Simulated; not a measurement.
# COSiH2, a composed functional: a self-consistent calculation at fixed positions

Program: an electronic-structure code (development build), plane waves with its own PAW datasets. The system is an isolated atom, molecule or cluster in a periodic box.

## Input

Lengths are in Å, energies in eV and positions fractional. Keys for the starting density, mixing and convergence are left out.

```yaml
crystal:
  lattice:
    - [10.992678, 0.0, 0.0]
    - [0.0, 10.522738, 0.0]
    - [0.0, 0.0, 10.492447]
  atoms:
    - { symbol: C, position: [0.420156365, 0.570134874, 0.493107652], spin: 1.0 }
    - { symbol: O, position: [0.360840053, 0.596207374, 0.393238269] }
    - { symbol: Si, position: [0.586453567, 0.538770984, 0.491655739], spin: 1.0 }
    - { symbol: H, position: [0.614433078, 0.403792626, 0.464331733] }
    - { symbol: H, position: [0.639159947, 0.571268556, 0.606761731] }
kpoints:
  mp_grid: { grid: [1, 1, 1], shift: [0.0, 0.0, 0.0] }
magnetization:
  spin_polarized: true
scf:
  occupations: { method: fermi_dirac }
hamiltonian:
  pseudopotentials: { kind: paw }
  xc:
    exchange: { pbe: { weight: 1.0, kappa: 1.142, mu: 0.2415 } }
    correlation: pbe
basis:
  ecutwfc: 420
```

## Result

- Free energy: -1492.9321 eV per cell, -298.5864 eV per atom (its zero depends on the PAW datasets)
- Energy extrapolated to zero smearing: -1492.9292 eV per cell
- Valence electrons: 16
- k-points at the start of the run: 1
- Spin: collinear
- Total spin moment of the cell: about 0.0 μB

Electrons near each atom are the smooth valence density's integral over a sphere (radii in Å: C 1.06, O 0.95, Si 1.40, H 0.66). The spheres may overlap, only waves up to 11 Å⁻¹ are summed, and the values aren't ionic charges. The spin moments are the program's own, from other spheres that don't overlap.

| Atom | Electrons | Spin moment, μB |
|---|---|---|
| C 1 | 4.35 | 0.03 |
| O 2 | 5.76 | 0.04 |
| Si 3 | 3.91 | -0.01 |
| H 4 | 0.72 | 0.00 |
| H 5 | 0.79 | 0.00 |

Long-wave Fourier components of the smooth valence density, as its integral over the cell times exp(-iG·r), in electrons:

| h k l | d, Å | Re | Im |
|---|---|---|---|
| 1 0 0 | 10.993 | -11.5 | -3.15 |
| 0 1 0 | 10.523 | -13.4 | 5.70 |
| 0 0 1 | 10.492 | -13.6 | -3.64 |
| 1 1 0 | 7.601 | 12.6 | -1.51 |
| 1 -1 0 | 7.601 | 6.80 | 6.41 |
| 1 0 1 | 7.590 | 6.84 | 4.71 |
| 1 0 -1 | 7.590 | 13.0 | 0.02 |
| 0 1 1 | 7.430 | 13.2 | -1.77 |
| 0 1 -1 | 7.430 | 9.57 | -7.49 |
| 1 1 1 | 6.156 | -9.35 | -2.22 |
| 1 1 -1 | 6.156 | -12.0 | 5.08 |
| 1 -1 1 | 6.156 | -2.39 | -5.16 |
| 1 -1 -1 | 6.156 | -9.66 | -5.07 |
| 2 0 0 | 5.496 | 1.99 | 3.94 |

This state isn't known to be the ground state.
